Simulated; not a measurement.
# CaMg2As2, r2SCAN with spin-orbit coupling: a self-consistent calculation at fixed positions

Program: an electronic-structure code (development build), plane waves with its own PAW datasets. The cell matches entry 7221199 of the Crystallography Open Database, at 1.003 times its volume per atom.

## Input

Lengths are in Å, energies in eV and positions fractional. Keys for the starting density, mixing and convergence are left out.

```yaml
crystal:
  lattice:
    - [2.171958, 3.761941, 0.0]
    - [-2.171958, 3.761941, 0.0]
    - [0.0, 0.0, 7.136433]
  atoms:
    - { symbol: Ca, position: [0.0, 0.0, 0.0] }
    - { symbol: Mg, position: [0.3333, 0.3334, 0.6342] }
    - { symbol: Mg, position: [0.6667, 0.6666, 0.3658] }
    - { symbol: As, position: [0.3333, 0.3334, 0.2507] }
    - { symbol: As, position: [0.6667, 0.6666, 0.7493] }
kpoints:
  mp_grid: { grid: [5, 5, 3], shift: [0.0, 0.0, 0.5] }
magnetization:
  noncollinear: true
  spin_orbit: true
scf:
  occupations: { method: fermi_dirac }
hamiltonian:
  pseudopotentials: { kind: paw_fr }
  xc: r2scan
basis:
  ecutwfc: 500
```

## Result

- Free energy: -15402.5799 eV per cell, -3080.5160 eV per atom (its zero depends on the PAW datasets)
- Energy extrapolated to zero smearing: -15402.5799 eV per cell
- Valence electrons: 60
- k-points at the start of the run: 24
- Spin: spinor wavefunctions, with every site's spin moment under 0.01 μB

Electrons near each atom are the smooth valence density's integral over a sphere (radii in Å: Ca 1.40, Mg 1.40, As 1.40). The spheres may overlap, only waves up to 11 Å⁻¹ are summed, and the values aren't ionic charges.

| Atom | Electrons |
|---|---|
| Ca 1 | 8.37 |
| Mg 2 | 8.99 |
| Mg 3 | 8.99 |
| As 4 | 14.27 |
| As 5 | 14.27 |

Long-wave Fourier components of the smooth valence density, as its integral over the cell times exp(-iG·r), in electrons:

| h k l | d, Å | Re | Im |
|---|---|---|---|
| 0 0 1 | 7.136 | -3.61 | 0.00 |
| 0 1 0 | 3.762 | -12.8 | 0.00 |
| 1 0 0 | 3.762 | -12.8 | 0.00 |
| 1 1 0 | 3.762 | -12.8 | 0.00 |
| 0 0 2 | 3.568 | -18.0 | 0.00 |
| 0 1 1 | 3.328 | 1.76 | 0.00 |
| 0 1 -1 | 3.328 | 20.3 | 0.00 |
| 1 0 1 | 3.328 | 1.75 | 0.00 |
| 1 0 -1 | 3.328 | 20.3 | 0.00 |
| 1 1 1 | 3.328 | 20.3 | 0.00 |
| 1 1 -1 | 3.328 | 1.75 | 0.00 |
| 0 1 2 | 2.589 | 3.48 | 0.00 |
| 0 1 -2 | 2.589 | 25.9 | 0.00 |
| 1 0 2 | 2.589 | 3.47 | 0.00 |

This state isn't known to be the ground state.
